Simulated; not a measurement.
# Li8Br8, r2SCAN: a self-consistent calculation at fixed positions

Program: an electronic-structure code (development build), plane waves with its own PAW datasets. The cell is a slab in vacuum. It was generated, and needn't be a real material.

## Input

Lengths are in Å, energies in eV and positions fractional. Keys for the starting density, mixing and convergence are left out.

```yaml
crystal:
  lattice:
    - [3.837927, 0.0, 0.0]
    - [-1.881615, 3.308265, 0.0]
    - [0.0, 0.0, 40.16619232]
  atoms:
    - { symbol: Li, position: [0.931908, 0.100673, 0.21162076] }
    - { symbol: Li, position: [0.73245, 0.478449, 0.28583153] }
    - { symbol: Li, position: [0.365849, 0.824085, 0.36383062] }
    - { symbol: Li, position: [0.027214, 0.146032, 0.44423225] }
    - { symbol: Li, position: [0.677092, 0.412553, 0.52115917] }
    - { symbol: Li, position: [0.413705, 0.841905, 0.59247421] }
    - { symbol: Li, position: [0.131296, 0.221979, 0.6798324] }
    - { symbol: Li, position: [0.859551, 0.569416, 0.75841492] }
    - { symbol: Br, position: [0.25201, 0.714427, 0.24673058] }
    - { symbol: Br, position: [0.98953, 0.099978, 0.32669173] }
    - { symbol: Br, position: [0.651839, 0.419641, 0.40177006] }
    - { symbol: Br, position: [0.433497, 0.830346, 0.48136399] }
    - { symbol: Br, position: [0.130113, 0.180535, 0.55666837] }
    - { symbol: Br, position: [0.819333, 0.488261, 0.63652856] }
    - { symbol: Br, position: [0.539347, 0.851033, 0.71290689] }
    - { symbol: Br, position: [0.178472, 0.15093, 0.78837924] }
kpoints:
  mp_grid: { grid: [5, 5, 1], shift: [0.0, 0.0, 0.0] }
magnetization:
  spin_polarized: false
scf:
  occupations: { method: fermi_dirac }
  lower_state_search: "off"
hamiltonian:
  pseudopotentials: { kind: paw }
  xc: r2scan
efield:
  axis: 3
  dipole_correction: true
basis:
  ecutwfc: 500
```

## Result

- Free energy: -24008.2975 eV per cell, -1500.5186 eV per atom (its zero depends on the PAW datasets)
- Energy extrapolated to zero smearing: -24008.2390 eV per cell
- Valence electrons: 80
- k-points at the start of the run: 13
- Spin: not polarised

Electrons near each atom are the smooth valence density's integral over a sphere (radii in Å: Li 1.40, Br 1.40). The spheres may overlap, only waves up to 11 Å⁻¹ are summed, and the values aren't ionic charges.

| Atom | Electrons |
|---|---|
| Li 1 | 2.49 |
| Li 2 | 2.68 |
| Li 3 | 2.68 |
| Li 4 | 2.59 |
| Li 5 | 2.78 |
| Li 6 | 2.60 |
| Li 7 | 2.73 |
| Li 8 | 2.79 |
| Br 9 | 6.20 |
| Br 10 | 6.19 |
| Br 11 | 6.18 |
| Br 12 | 6.20 |
| Br 13 | 6.22 |
| Br 14 | 6.15 |
| Br 15 | 6.17 |
| Br 16 | 6.04 |

Long-wave Fourier components of the smooth valence density, as its integral over the cell times exp(-iG·r), in electrons:

| h k l | d, Å | Re | Im |
|---|---|---|---|
| 0 0 1 | 40.166 | -38.0 | 1.93 |
| 0 0 2 | 20.083 | -14.0 | 1.54 |
| 0 0 3 | 13.389 | 5.19 | -1.23 |
| 0 0 4 | 10.041 | 10.8 | -2.47 |
| 0 0 5 | 8.033 | 2.13 | 0.70 |
| 0 0 6 | 6.694 | -4.86 | 0.37 |
| 0 0 7 | 5.738 | -5.75 | 3.00 |
| 0 0 8 | 5.021 | 1.00 | -0.55 |
| 0 0 9 | 4.463 | 5.63 | -3.83 |
| 0 0 10 | 4.017 | 1.33 | -0.44 |
| 0 0 11 | 3.651 | -3.17 | 2.47 |
| 0 0 12 | 3.347 | -3.69 | 5.96 |
| 1 0 0 | 3.336 | 2.35 | -1.73 |
| 1 0 1 | 3.325 | 2.83 | -2.05 |

This state isn't known to be the ground state.
